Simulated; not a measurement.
# V2Na2F4O4, PBE: a self-consistent calculation at fixed positions

Program: an electronic-structure code (development build), plane waves with its own PAW datasets. The cell is strained, with displaced atoms. It was generated, and needn't be a real material.

## Input

Lengths are in Å, energies in eV and positions fractional. Keys for the starting density, mixing and convergence are left out.

```yaml
crystal:
  lattice:
    - [6.45049301, 0.00330412, -0.00779869]
    - [0.00188058, 3.71853, 0.01366611]
    - [-2.54509975, 0.02413269, 6.81407011]
  atoms:
    - { symbol: V, position: [0.34815606, 0.21589041, 0.28871097] }
    - { symbol: V, position: [0.62303847, 0.76614184, 0.71924823] }
    - { symbol: Na, position: [0.12053401, 0.25970144, 0.70473299] }
    - { symbol: Na, position: [0.87000005, 0.75312235, 0.28925713] }
    - { symbol: F, position: [0.12269926, 0.26637834, 0.38480478] }
    - { symbol: F, position: [0.88203971, 0.74704171, 0.60793455] }
    - { symbol: F, position: [0.63790809, 0.25831475, 0.25557558] }
    - { symbol: F, position: [0.35446001, 0.74234499, 0.73674579] }
    - { symbol: O, position: [0.60661222, 0.29018694, 0.64319671] }
    - { symbol: O, position: [0.40919326, 0.7495566, 0.36388661] }
    - { symbol: O, position: [0.20741547, 0.2415764, 0.05927079] }
    - { symbol: O, position: [0.77806533, 0.75098649, 0.92705928] }
kpoints:
  mp_grid: { grid: [3, 5, 3], shift: [0.0, 0.5, 0.5] }
magnetization:
  spin_polarized: false
scf:
  occupations: { method: fermi_dirac, width: 0.0403 }
  lower_state_search: "off"
hamiltonian:
  pseudopotentials: { kind: paw }
  xc: pbe
basis:
  ecutwfc: 420
```

## Result

- Free energy: -14310.1993 eV per cell, -1192.5166 eV per atom (its zero depends on the PAW datasets)
- Energy extrapolated to zero smearing: -14310.1993 eV per cell
- Valence electrons: 96
- k-points at the start of the run: 23
- Spin: not polarised

Electrons near each atom are the smooth valence density's integral over a sphere (radii in Å: V 1.40, Na 1.40, F 0.96, O 0.95). The spheres may overlap, only waves up to 11 Å⁻¹ are summed, and the values aren't ionic charges.

| Atom | Electrons |
|---|---|
| V 1 | 14.01 |
| V 2 | 14.54 |
| Na 3 | 8.31 |
| Na 4 | 8.30 |
| F 5 | 6.74 |
| F 6 | 6.70 |
| F 7 | 6.69 |
| F 8 | 6.74 |
| O 9 | 5.65 |
| O 10 | 5.65 |
| O 11 | 5.69 |
| O 12 | 5.87 |

Long-wave Fourier components of the smooth valence density, as its integral over the cell times exp(-iG·r), in electrons:

| h k l | d, Å | Re | Im |
|---|---|---|---|
| 0 0 1 | 6.811 | -17.3 | 0.40 |
| 1 0 0 | 6.040 | -8.44 | -0.65 |
| 1 0 -1 | 5.599 | 11.5 | 1.67 |
| 1 0 1 | 3.892 | -7.66 | -0.24 |
| 0 1 0 | 3.719 | 0.29 | 0.37 |
| 1 0 -2 | 3.546 | 7.56 | 0.56 |
| 0 0 2 | 3.405 | -32.9 | 0.42 |
| 0 1 1 | 3.274 | -17.6 | -2.44 |
| 0 1 -1 | 3.254 | 19.6 | 1.84 |
| 2 0 -1 | 3.210 | -25.3 | -3.61 |
| 1 1 0 | 3.171 | -25.8 | -3.04 |
| 1 -1 0 | 3.162 | 23.7 | 0.80 |
| 1 -1 -1 | 3.102 | 17.8 | 0.39 |
| 1 1 -1 | 3.094 | -13.6 | -1.99 |

This state isn't known to be the ground state.
